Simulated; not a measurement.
# NdTl3, LDA: a self-consistent calculation at fixed positions

Program: an electronic-structure code (development build), plane waves with its own PAW datasets. The cell is a known structure type with other elements put in, then strained and with its atoms displaced. It was generated, and needn't be a real material.

## Input

Lengths are in Å, energies in eV and positions fractional. Keys for the starting density, mixing and convergence are left out.

```yaml
crystal:
  lattice:
    - [4.727327, 0.030189, -0.037747]
    - [0.030189, 4.765628, 0.021014]
    - [-0.037747, 0.021014, 4.733626]
  atoms:
    - { symbol: Nd, position: [0.907573, 0.980127, 0.963937] }
    - { symbol: Tl, position: [0.949495, 0.528717, 0.531624] }
    - { symbol: Tl, position: [0.519764, 0.007328, 0.506868] }
    - { symbol: Tl, position: [0.507177, 0.498164, 0.024998] }
kpoints:
  mp_grid: { grid: [4, 4, 4], shift: [0.0, 0.0, 0.5] }
magnetization:
  spin_polarized: false
scf:
  occupations: { method: fermi_dirac, width: 0.0206 }
  lower_state_search: "off"
hamiltonian:
  pseudopotentials: { kind: paw }
  xc: lda
basis:
  ecutwfc: 420
```

## Result

- Free energy: -40582.5740 eV per cell, -10145.6435 eV per atom (its zero depends on the PAW datasets)
- Energy extrapolated to zero smearing: -40582.5507 eV per cell
- Valence electrons: 53
- k-points at the start of the run: 32
- Spin: not polarised

Electrons near each atom are the smooth valence density's integral over a sphere (radii in Å: Nd 1.40, Tl 1.40). The spheres may overlap, only waves up to 11 Å⁻¹ are summed, and the values aren't ionic charges.

| Atom | Electrons |
|---|---|
| Nd 1 | 11.64 |
| Tl 2 | 11.39 |
| Tl 3 | 11.42 |
| Tl 4 | 11.39 |

Long-wave Fourier components of the smooth valence density, as its integral over the cell times exp(-iG·r), in electrons:

| h k l | d, Å | Re | Im |
|---|---|---|---|
| 0 1 0 | 4.765 | 0.19 | 2.46 |
| 0 0 1 | 4.733 | -0.07 | 3.09 |
| 1 0 0 | 4.727 | -1.97 | 10.2 |
| 1 1 0 | 3.377 | -1.99 | 4.91 |
| 0 1 1 | 3.373 | -1.24 | 1.56 |
| 1 0 -1 | 3.372 | 0.23 | -2.70 |
| 0 1 -1 | 3.343 | -0.25 | -1.90 |
| 1 -1 0 | 3.334 | -0.18 | -0.22 |
| 1 0 1 | 3.318 | -2.59 | 4.71 |
| 1 1 -1 | 2.756 | 23.4 | 4.70 |
| 1 -1 -1 | 2.749 | 22.8 | 5.70 |
| 1 1 1 | 2.743 | 21.7 | 1.73 |
| 1 -1 1 | 2.704 | 22.1 | 3.31 |
| 0 2 0 | 2.383 | 19.4 | -1.00 |

This state isn't known to be the ground state.
